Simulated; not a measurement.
# Cs7RbS8Mn4, r2SCAN: a self-consistent calculation at fixed positions

Program: an electronic-structure code (development build), plane waves with its own PAW datasets. The cell is a crystal's, with a point defect. It was generated, and needn't be a real material.

## Input

Lengths are in Å, energies in eV and positions fractional. Keys for the starting density, mixing and convergence are left out.

```yaml
crystal:
  lattice:
    - [3.719171, 7.311819, 9.819072]
    - [7.47068, 0.026038, -0.030501]
    - [3.77386, 7.282404, -3.272485]
  atoms:
    - { symbol: Cs, position: [0.071799, 0.149212, 0.234519] }
    - { symbol: Cs, position: [0.580534, 0.16932, 0.753547] }
    - { symbol: Cs, position: [0.429133, 0.80285, 0.299409] }
    - { symbol: Rb, position: [0.926887, 0.765281, 0.812901] }
    - { symbol: Cs, position: [0.183781, 0.483317, 0.518926] }
    - { symbol: Cs, position: [0.672592, 0.433543, 0.058471] }
    - { symbol: Cs, position: [0.327951, 0.490843, 0.971051] }
    - { symbol: Cs, position: [0.828277, 0.538315, 0.489499] }
    - { symbol: S, position: [0.465877, 0.270436, 0.355121] }
    - { symbol: S, position: [0.95888, 0.278023, 0.854741] }
    - { symbol: S, position: [0.043595, 0.68689, 0.136629] }
    - { symbol: S, position: [0.528398, 0.748666, 0.630842] }
    - { symbol: S, position: [0.292879, 0.104558, 0.902814] }
    - { symbol: S, position: [0.786643, 0.084294, 0.451557] }
    - { symbol: S, position: [0.207207, 0.897887, 0.598081] }
    - { symbol: S, position: [0.694833, 0.91867, 0.113842] }
    - { symbol: Mn, position: [0.123606, 0.958654, 0.898894] }
    - { symbol: Mn, position: [0.644599, 0.986678, 0.413133] }
    - { symbol: Mn, position: [0.360199, 0.049614, 0.59783] }
    - { symbol: Mn, position: [0.895437, 0.971918, 0.127632] }
kpoints:
  mp_grid: { grid: [2, 3, 3], shift: [0.5, 0.0, 0.5] }
magnetization:
  spin_polarized: false
scf:
  occupations: { method: cold, width: 0.0912 }
  lower_state_search: "off"
hamiltonian:
  pseudopotentials: { kind: paw }
  xc: r2scan
basis:
  ecutwfc: 500
```

## Result

- Free energy: -65949.8979 eV per cell, -3297.4949 eV per atom (its zero depends on the PAW datasets)
- Energy extrapolated to zero smearing: -65949.9032 eV per cell
- Valence electrons: 180
- k-points at the start of the run: 9
- Spin: not polarised

Electrons near each atom are the smooth valence density's integral over a sphere (radii in Å: Cs 1.40, Rb 1.40, S 1.32, Mn 1.40). The spheres may overlap, only waves up to 11 Å⁻¹ are summed, and the values aren't ionic charges.

| Atom | Electrons |
|---|---|
| Cs 1 | 6.69 |
| Cs 2 | 6.69 |
| Cs 3 | 6.69 |
| Rb 4 | 7.45 |
| Cs 5 | 6.68 |
| Cs 6 | 6.70 |
| Cs 7 | 6.68 |
| Cs 8 | 6.69 |
| S 9 | 5.28 |
| S 10 | 5.20 |
| S 11 | 5.31 |
| S 12 | 5.25 |
| S 13 | 5.19 |
| S 14 | 5.28 |
| S 15 | 5.22 |
| S 16 | 5.18 |
| Mn 17 | 13.99 |
| Mn 18 | 14.15 |
| Mn 19 | 14.06 |
| Mn 20 | 13.98 |

Long-wave Fourier components of the smooth valence density, as its integral over the cell times exp(-iG·r), in electrons:

| h k l | d, Å | Re | Im |
|---|---|---|---|
| 1 0 0 | 11.959 | 2.60 | -1.04 |
| 0 0 1 | 7.778 | -2.46 | -0.74 |
| 1 0 1 | 7.277 | 54.1 | -2.80 |
| 1 1 1 | 6.665 | 49.2 | -1.13 |
| 0 1 0 | 6.627 | 51.1 | 2.31 |
| 0 1 1 | 6.360 | -1.01 | 0.86 |
| 1 1 0 | 6.301 | -2.00 | 9.69 |
| 2 0 0 | 5.979 | -0.61 | -0.34 |
| 1 0 -1 | 5.960 | 8.01 | -1.14 |
| 2 1 1 | 5.401 | 6.04 | 2.56 |
| 1 -1 0 | 5.397 | 2.93 | -7.74 |
| 2 0 1 | 5.328 | 8.29 | -5.23 |
| 1 -1 -1 | 4.943 | 2.19 | -2.57 |
| 2 1 0 | 4.903 | -0.68 | -0.85 |

This state isn't known to be the ground state.
